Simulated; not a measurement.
# FeCo, PBEsol: a self-consistent calculation at fixed positions

Program: an electronic-structure code (development build), plane waves with its own PAW datasets. The cell is a known structure type with other elements put in, at an estimated volume. It was generated, and needn't be a real material.

## Input

Lengths are in Å, energies in eV and positions fractional. Keys for the starting density, mixing and convergence are left out.

```yaml
crystal:
  lattice:
    - [2.47743822, 0.0, 0.0]
    - [-1.23871911, 2.14552444, 0.0]
    - [0.0, 0.0, 4.01344992]
  atoms:
    - { symbol: Fe, position: [0.333333333, 0.666666667, 0.25], spin: 2.29, spin_axis: [0.0, 0.0, 1.0] }
    - { symbol: Co, position: [0.666666667, 0.333333333, 0.75], spin: 1.72, spin_axis: [1.0, 0.0, 0.0] }
kpoints:
  mp_grid: { grid: [8, 8, 5], shift: [0.0, 0.0, 0.5] }
magnetization:
  noncollinear: true
  spin_orbit: false
scf:
  occupations: { method: fermi_dirac, width: 0.1136 }
hamiltonian:
  pseudopotentials: { kind: paw }
  xc: pbesol
basis:
  ecutwfc: 420
```

## Result

The moments were held by a constraint that the input above leaves out: spin_locking {"lock_directions": true}.

- Free energy: -9541.6674 eV per cell, -4770.8337 eV per atom (its zero depends on the PAW datasets)
- Energy extrapolated to zero smearing: -9541.5843 eV per cell
- Valence electrons: 33
- k-points at the start of the run: 30
- Spin: spinor wavefunctions
- Total spin moment of the cell: about (0.8, 0.0, 1.0) μB

Electrons near each atom are the smooth valence density's integral over a sphere (radii in Å: Fe 1.40, Co 1.39). The spheres may overlap, only waves up to 11 Å⁻¹ are summed, and the values aren't ionic charges. The spin moments are the program's own, under a smooth weight round each atom that overlaps its neighbours', so an atom can show some of a neighbour's spin and they needn't add up to the total.

| Atom | Electrons | Spin moment (x, y, z), μB |
|---|---|---|
| Fe 1 | 16.24 | 0.01, 0.00, 1.00 |
| Co 2 | 17.11 | 0.79, 0.00, 0.03 |

Long-wave Fourier components of the smooth valence density, as its integral over the cell times exp(-iG·r), in electrons:

| h k l | d, Å | Re | Im |
|---|---|---|---|
| 0 0 1 | 4.013 | 0.00 | 1.11 |
| 0 1 0 | 2.146 | -9.49 | -1.02 |
| 1 0 0 | 2.146 | -9.49 | 1.02 |
| 1 -1 0 | 2.146 | -9.49 | -1.02 |
| 0 0 2 | 2.007 | -17.9 | 0.00 |
| 0 1 1 | 1.892 | 14.6 | -0.59 |
| 0 1 -1 | 1.892 | -14.6 | 0.59 |
| 1 0 1 | 1.892 | -14.6 | -0.59 |
| 1 0 -1 | 1.892 | 14.6 | 0.59 |
| 1 -1 1 | 1.892 | 14.6 | -0.59 |
| 1 -1 -1 | 1.892 | -14.6 | 0.59 |
| 0 1 2 | 1.466 | 6.28 | 0.99 |
| 0 1 -2 | 1.466 | 6.28 | 0.99 |
| 1 0 2 | 1.466 | 6.28 | -0.99 |
